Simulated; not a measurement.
# I2B2Br2, PBE with spin-orbit coupling: a self-consistent calculation at fixed positions

Program: an electronic-structure code (development build), plane waves with its own PAW datasets. The cell is a known structure type with other elements put in, at an estimated volume. It was generated, and needn't be a real material.

## Input

Lengths are in Å, energies in eV and positions fractional. Keys for the starting density, mixing and convergence are left out.

```yaml
crystal:
  lattice:
    - [4.053178, 0.0, 0.0]
    - [0.0, 3.614726, 0.0]
    - [0.0, 0.0, 8.657924]
  atoms:
    - { symbol: I, position: [0.0, 0.5, 0.113] }
    - { symbol: I, position: [0.5, 0.0, 0.887] }
    - { symbol: B, position: [0.0, 0.0, 0.98] }
    - { symbol: B, position: [0.5, 0.5, 0.02] }
    - { symbol: Br, position: [0.0, 0.0, 0.336] }
    - { symbol: Br, position: [0.5, 0.5, 0.664] }
kpoints:
  mp_grid: { grid: [5, 5, 2], shift: [0.0, 0.0, 0.0] }
magnetization:
  noncollinear: true
  spin_orbit: true
scf:
  occupations: { method: fermi_dirac }
hamiltonian:
  pseudopotentials: { kind: paw_fr }
  xc: pbe
basis:
  ecutwfc: 420
```

## Result

- Free energy: -20900.4650 eV per cell, -3483.4108 eV per atom (its zero depends on the PAW datasets)
- Energy extrapolated to zero smearing: -20900.4155 eV per cell
- Valence electrons: 54
- k-points at the start of the run: 18
- Spin: spinor wavefunctions, with every site's spin moment under 0.01 μB

Electrons near each atom are the smooth valence density's integral over a sphere (radii in Å: I 1.40, B 1.15, Br 1.40). The spheres may overlap, only waves up to 11 Å⁻¹ are summed, and the values aren't ionic charges.

| Atom | Electrons |
|---|---|
| I 1 | 15.56 |
| I 2 | 15.56 |
| B 3 | 3.25 |
| B 4 | 3.25 |
| Br 5 | 6.17 |
| Br 6 | 6.17 |

Long-wave Fourier components of the smooth valence density, as its integral over the cell times exp(-iG·r), in electrons:

| h k l | d, Å | Re | Im |
|---|---|---|---|
| 0 0 1 | 8.658 | 22.6 | 0.00 |
| 0 0 2 | 4.329 | 3.62 | 0.00 |
| 1 0 1 | 3.671 | 0.00 | -21.3 |
| 1 0 -1 | 3.671 | 0.00 | 21.3 |
| 0 1 1 | 3.336 | 0.00 | 8.65 |
| 0 1 -1 | 3.336 | 0.00 | -8.65 |
| 1 0 2 | 2.959 | 0.00 | -14.0 |
| 1 0 -2 | 2.959 | 0.00 | 14.0 |
| 0 0 3 | 2.886 | -2.35 | 0.00 |
| 0 1 2 | 2.775 | 0.00 | 23.5 |
| 0 1 -2 | 2.775 | 0.00 | -23.5 |
| 1 1 0 | 2.698 | -11.2 | 0.00 |
| 1 -1 0 | 2.698 | -11.2 | 0.00 |
| 1 1 1 | 2.576 | -13.1 | 0.00 |

This state isn't known to be the ground state.
